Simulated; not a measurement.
# Ce3Pd3Mg3, PBE: a self-consistent calculation at fixed positions

Program: an electronic-structure code (development build), plane waves with its own PAW datasets. The cell is strained, with displaced atoms. It was generated, and needn't be a real material.

## Input

Lengths are in Å, energies in eV and positions fractional. Keys for the starting density, mixing and convergence are left out.

```yaml
crystal:
  lattice:
    - [4.006486, 6.820069, -0.146046]
    - [-3.867613, 6.739891, -0.085995]
    - [-0.032117, -0.07165, 4.177502]
  atoms:
    - { symbol: Ce, position: [0.613862, 0.402799, 0.520871] }
    - { symbol: Ce, position: [0.39861, 0.009835, 0.517656] }
    - { symbol: Ce, position: [0.966907, 0.629095, 0.522012] }
    - { symbol: Pd, position: [0.97704, 0.014882, 0.485736] }
    - { symbol: Mg, position: [0.231677, 0.762263, 0.987156] }
    - { symbol: Mg, position: [0.743363, 0.014146, 0.988131] }
    - { symbol: Mg, position: [0.019109, 0.210777, 0.030697] }
    - { symbol: Pd, position: [0.313668, 0.34654, 0.013881] }
    - { symbol: Pd, position: [0.675336, 0.653273, 0.021982] }
kpoints:
  mp_grid: { grid: [3, 3, 4], shift: [0.0, 0.0, 0.5] }
magnetization:
  spin_polarized: false
scf:
  occupations: { method: fermi_dirac }
  lower_state_search: "off"
hamiltonian:
  pseudopotentials: { kind: paw }
  xc: pbe
basis:
  ecutwfc: 420
```

## Result

- Free energy: -46421.2093 eV per cell, -5157.9121 eV per atom (its zero depends on the PAW datasets)
- Energy extrapolated to zero smearing: -46420.7712 eV per cell
- Valence electrons: 120
- k-points at the start of the run: 18
- Spin: not polarised

Electrons near each atom are the smooth valence density's integral over a sphere (radii in Å: Ce 1.40, Pd 1.40, Mg 1.40). The spheres may overlap, only waves up to 11 Å⁻¹ are summed, and the values aren't ionic charges.

| Atom | Electrons |
|---|---|
| Ce 1 | 9.28 |
| Ce 2 | 9.26 |
| Ce 3 | 9.28 |
| Pd 4 | 17.34 |
| Mg 5 | 8.93 |
| Mg 6 | 9.01 |
| Mg 7 | 9.03 |
| Pd 8 | 17.18 |
| Pd 9 | 17.25 |

Long-wave Fourier components of the smooth valence density, as its integral over the cell times exp(-iG·r), in electrons:

| h k l | d, Å | Re | Im |
|---|---|---|---|
| 1 0 0 | 6.867 | 6.57 | 3.47 |
| 1 1 0 | 6.776 | 4.07 | -0.13 |
| 0 1 0 | 6.749 | 4.72 | -1.26 |
| 0 0 1 | 4.175 | 17.4 | -2.14 |
| 2 1 0 | 3.952 | 26.3 | 2.44 |
| 1 -1 0 | 3.936 | 28.0 | 1.73 |
| 1 2 0 | 3.885 | 25.0 | 0.49 |
| 1 0 -1 | 3.616 | -13.0 | -3.16 |
| 1 1 -1 | 3.610 | -11.0 | -0.41 |
| 0 1 -1 | 3.558 | -13.4 | 0.03 |
| 0 1 1 | 3.544 | -16.7 | 0.51 |
| 1 0 1 | 3.521 | -12.2 | -6.34 |
| 1 1 1 | 3.502 | -16.0 | 0.16 |
| 2 0 0 | 3.433 | -4.26 | 0.46 |

This state isn't known to be the ground state.
